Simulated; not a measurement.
# La4Si8Ir4, r2SCAN: a self-consistent calculation at fixed positions

Program: an electronic-structure code (development build), plane waves with its own PAW datasets. The cell is a known structure type with other elements put in, at an estimated volume. It was generated, and needn't be a real material.

## Input

Lengths are in Å, energies in eV and positions fractional. Keys for the starting density, mixing and convergence are left out.

```yaml
crystal:
  lattice:
    - [0.0, 0.0, 9.02832809]
    - [4.34408843, 0.0, 0.0]
    - [2.17204422, 8.18051344, -4.51416404]
  atoms:
    - { symbol: La, position: [0.2543, 0.0, 0.0] }
    - { symbol: La, position: [0.7457, 0.0, 0.0] }
    - { symbol: Si, position: [0.0866, 0.4134, 0.1732] }
    - { symbol: Si, position: [0.9134, 0.5866, 0.8268] }
    - { symbol: Si, position: [0.5768, 0.4232, 0.1536] }
    - { symbol: Si, position: [0.4232, 0.5768, 0.8464] }
    - { symbol: La, position: [0.7176, 0.7824, 0.4352] }
    - { symbol: La, position: [0.2824, 0.2176, 0.5648] }
    - { symbol: Si, position: [0.6371, 0.2059, 0.5882] }
    - { symbol: Si, position: [0.0489, 0.7941, 0.4118] }
    - { symbol: Si, position: [0.3629, 0.7941, 0.4118] }
    - { symbol: Si, position: [0.9511, 0.2059, 0.5882] }
    - { symbol: Ir, position: [0.3761, 0.3554, 0.2892] }
    - { symbol: Ir, position: [0.0869, 0.6446, 0.7108] }
    - { symbol: Ir, position: [0.6239, 0.6446, 0.7108] }
    - { symbol: Ir, position: [0.9131, 0.3554, 0.2892] }
kpoints:
  mp_grid: { grid: [3, 4, 3], shift: [0.0, 0.5, 0.5] }
magnetization:
  spin_polarized: false
scf:
  occupations: { method: fermi_dirac, width: 0.0128 }
  lower_state_search: "off"
hamiltonian:
  pseudopotentials: { kind: paw }
  xc: r2scan
basis:
  ecutwfc: 500
```

## Result

- Free energy: -77979.5409 eV per cell, -4873.7213 eV per atom (its zero depends on the PAW datasets)
- Energy extrapolated to zero smearing: -77979.5378 eV per cell
- Valence electrons: 144
- k-points at the start of the run: 12
- Spin: not polarised

Electrons near each atom are the smooth valence density's integral over a sphere (radii in Å: La 1.40, Si 1.40, Ir 1.40). The spheres may overlap, only waves up to 11 Å⁻¹ are summed, and the values aren't ionic charges.

| Atom | Electrons |
|---|---|
| La 1 | 8.14 |
| La 2 | 8.14 |
| Si 3 | 3.61 |
| Si 4 | 3.61 |
| Si 5 | 3.29 |
| Si 6 | 3.29 |
| La 7 | 8.40 |
| La 8 | 8.40 |
| Si 9 | 3.51 |
| Si 10 | 3.51 |
| Si 11 | 3.51 |
| Si 12 | 3.51 |
| Ir 13 | 16.22 |
| Ir 14 | 16.22 |
| Ir 15 | 16.22 |
| Ir 16 | 16.22 |

Long-wave Fourier components of the smooth valence density, as its integral over the cell times exp(-iG·r), in electrons:

| h k l | d, Å | Re | Im |
|---|---|---|---|
| 0 0 1 | 8.181 | -18.4 | 0.00 |
| 1 0 0 | 7.905 | 1.96 | 0.00 |
| 1 0 -1 | 7.905 | 1.96 | 0.00 |
| 1 0 1 | 4.668 | -2.92 | 0.00 |
| 1 0 -2 | 4.668 | -2.92 | 0.00 |
| 2 0 -1 | 4.514 | -46.1 | 0.00 |
| 0 1 1 | 4.199 | -21.7 | 0.00 |
| 0 1 0 | 4.199 | -21.7 | 0.00 |
| 0 0 2 | 4.090 | -24.2 | 0.00 |
| 2 0 0 | 3.952 | -4.35 | 0.00 |
| 2 0 -2 | 3.952 | -4.35 | 0.00 |
| 1 1 0 | 3.914 | -13.7 | 0.00 |
| 1 -1 -1 | 3.914 | -13.7 | 0.00 |
| 1 1 1 | 3.531 | 7.85 | 0.00 |

This state isn't known to be the ground state.
